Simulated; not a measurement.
# O8S2Hg2, a composed functional: a self-consistent calculation at fixed positions

Program: an electronic-structure code (development build), plane waves with its own PAW datasets. The cell matches entry 8103528 of the Crystallography Open Database, at 0.974 times its volume per atom.

## Input

Lengths are in Å, energies in eV and positions fractional. Keys for the starting density, mixing and convergence are left out.

```yaml
crystal:
  lattice:
    - [4.73606863, 0.0, 0.0]
    - [0.0, 4.76977096, 0.0]
    - [0.0, 0.0, 6.51446097]
  atoms:
    - { symbol: O, position: [0.7124, 0.0393, 0.0] }
    - { symbol: O, position: [0.2876, 0.5393, 0.5] }
    - { symbol: S, position: [0.6745, 0.7444, 0.0] }
    - { symbol: S, position: [0.3255, 0.2444, 0.5] }
    - { symbol: O, position: [0.8104, 0.6061, 0.1791] }
    - { symbol: O, position: [0.8104, 0.6061, 0.8209] }
    - { symbol: O, position: [0.1896, 0.1061, 0.6791] }
    - { symbol: O, position: [0.1896, 0.1061, 0.3209] }
    - { symbol: Hg, position: [0.17242, 0.25, 0.0] }
    - { symbol: Hg, position: [0.82758, 0.75, 0.5] }
    - { symbol: O, position: [0.3709, 0.682, 0.0] }
    - { symbol: O, position: [0.6291, 0.182, 0.5] }
kpoints:
  mp_grid: { grid: [4, 4, 3], shift: [0.0, 0.0, 0.5] }
magnetization:
  spin_polarized: false
scf:
  occupations: { method: fermi_dirac }
  lower_state_search: "off"
hamiltonian:
  pseudopotentials: { kind: paw }
  xc:
    exchange: { pbe: { weight: 1.0, kappa: 0.975, mu: 0.129 } }
    correlation: lyp
basis:
  ecutwfc: 420
```

## Result

- Free energy: -33547.1814 eV per cell, -2795.5984 eV per atom (its zero depends on the PAW datasets)
- Energy extrapolated to zero smearing: -33547.1814 eV per cell
- Valence electrons: 100
- k-points at the start of the run: 18
- Spin: not polarised

Electrons near each atom are the smooth valence density's integral over a sphere (radii in Å: O 0.95, S 1.32, Hg 1.40). The spheres may overlap, only waves up to 11 Å⁻¹ are summed, and the values aren't ionic charges.

| Atom | Electrons |
|---|---|
| O 1 | 6.00 |
| O 2 | 6.00 |
| S 3 | 10.45 |
| S 4 | 10.45 |
| O 5 | 5.93 |
| O 6 | 5.93 |
| O 7 | 5.93 |
| O 8 | 5.93 |
| Hg 9 | 18.42 |
| Hg 10 | 18.42 |
| O 11 | 5.94 |
| O 12 | 5.94 |

Long-wave Fourier components of the smooth valence density, as its integral over the cell times exp(-iG·r), in electrons:

| h k l | d, Å | Re | Im |
|---|---|---|---|
| 1 0 0 | 4.736 | 9.59 | 0.00 |
| 0 1 1 | 3.849 | -1.45 | -10.9 |
| 0 1 -1 | 3.849 | -1.45 | -10.9 |
| 1 0 1 | 3.831 | 0.00 | -9.71 |
| 1 0 -1 | 3.831 | 0.00 | -9.71 |
| 1 1 0 | 3.361 | -30.9 | -2.21 |
| 1 -1 0 | 3.361 | 30.9 | -2.21 |
| 0 0 2 | 3.257 | 38.5 | 0.00 |
| 1 1 1 | 2.987 | -1.69 | -17.0 |
| 1 1 -1 | 2.987 | -1.69 | -17.0 |
| 1 -1 1 | 2.987 | -1.69 | 17.0 |
| 1 -1 -1 | 2.987 | -1.69 | 17.0 |
| 1 0 2 | 2.684 | -2.55 | 0.00 |
| 1 0 -2 | 2.684 | -2.55 | 0.00 |

This state isn't known to be the ground state.
